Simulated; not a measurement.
# In2Sb4S8Br2, PBE: a self-consistent calculation at fixed positions

Program: an electronic-structure code (development build), plane waves with its own PAW datasets. The cell is a slab in vacuum. It was generated, and needn't be a real material.

## Input

Lengths are in Å, energies in eV and positions fractional. Keys for the starting density, mixing and convergence are left out.

```yaml
crystal:
  lattice:
    - [10.219747, 0.0, 0.0]
    - [-0.827948, -4.02013, 0.0]
    - [0.0, 0.0, 22.523588]
  atoms:
    - { symbol: In, position: [0.826919, 0.621457, 0.336283] }
    - { symbol: In, position: [0.537021, 0.974752, 0.383872] }
    - { symbol: Sb, position: [0.08404, 0.176134, 0.205738] }
    - { symbol: Sb, position: [0.637376, 0.000478, 0.034678] }
    - { symbol: Sb, position: [0.276073, 0.808166, 0.083803] }
    - { symbol: Sb, position: [0.497965, 0.388359, 0.176377] }
    - { symbol: S, position: [0.656398, 0.483345, 0.423575] }
    - { symbol: S, position: [0.680641, 0.965009, 0.277777] }
    - { symbol: S, position: [0.437716, 0.373187, 0.066692] }
    - { symbol: S, position: [0.31303, 0.843846, 0.196078] }
    - { symbol: S, position: [0.080503, 0.170504, 0.114513] }
    - { symbol: S, position: [0.692559, 0.941564, 0.147112] }
    - { symbol: S, position: [0.903366, 0.593155, 0.220044] }
    - { symbol: S, position: [0.854157, 0.564862, 0.033931] }
    - { symbol: Br, position: [0.982812, 0.163893, 0.371262] }
    - { symbol: Br, position: [0.346309, 0.308074, 0.341021] }
kpoints:
  mp_grid: { grid: [2, 5, 1], shift: [0.0, 0.0, 0.0] }
magnetization:
  spin_polarized: false
scf:
  occupations: { method: fermi_dirac }
  lower_state_search: "off"
hamiltonian:
  pseudopotentials: { kind: paw }
  xc: pbe
basis:
  ecutwfc: 420
```

## Result

- Free energy: -49917.7964 eV per cell, -3119.8623 eV per atom (its zero depends on the PAW datasets)
- Energy extrapolated to zero smearing: -49917.7637 eV per cell
- Valence electrons: 148
- k-points at the start of the run: 6
- Spin: not polarised

Electrons near each atom are the smooth valence density's integral over a sphere (radii in Å: In 1.40, Sb 1.40, S 1.32, Br 1.40). The spheres may overlap, only waves up to 11 Å⁻¹ are summed, and the values aren't ionic charges.

| Atom | Electrons |
|---|---|
| In 1 | 11.33 |
| In 2 | 11.32 |
| Sb 3 | 13.29 |
| Sb 4 | 12.81 |
| Sb 5 | 12.93 |
| Sb 6 | 12.84 |
| S 7 | 5.30 |
| S 8 | 5.16 |
| S 9 | 5.36 |
| S 10 | 5.26 |
| S 11 | 5.59 |
| S 12 | 5.09 |
| S 13 | 5.12 |
| S 14 | 4.94 |
| Br 15 | 6.07 |
| Br 16 | 5.99 |

Long-wave Fourier components of the smooth valence density, as its integral over the cell times exp(-iG·r), in electrons:

| h k l | d, Å | Re | Im |
|---|---|---|---|
| 0 0 1 | 22.524 | 29.2 | -101 |
| 0 0 2 | 11.262 | -11.8 | -18.2 |
| 1 0 0 | 10.010 | -18.4 | 11.3 |
| 1 0 1 | 9.147 | -2.43 | -4.69 |
| 1 0 -1 | 9.147 | -9.15 | -17.6 |
| 0 0 3 | 7.508 | 9.03 | -32.8 |
| 1 0 2 | 7.482 | -37.8 | 8.63 |
| 1 0 -2 | 7.482 | 8.93 | 3.39 |
| 1 0 3 | 6.006 | -2.86 | 43.5 |
| 1 0 -3 | 6.006 | -3.71 | 3.15 |
| 0 0 4 | 5.631 | -21.2 | -6.11 |
| 2 0 0 | 5.005 | 5.85 | -7.81 |
| 1 0 4 | 4.908 | 15.1 | 8.92 |
| 1 0 -4 | 4.908 | 3.43 | 6.89 |

This state isn't known to be the ground state.
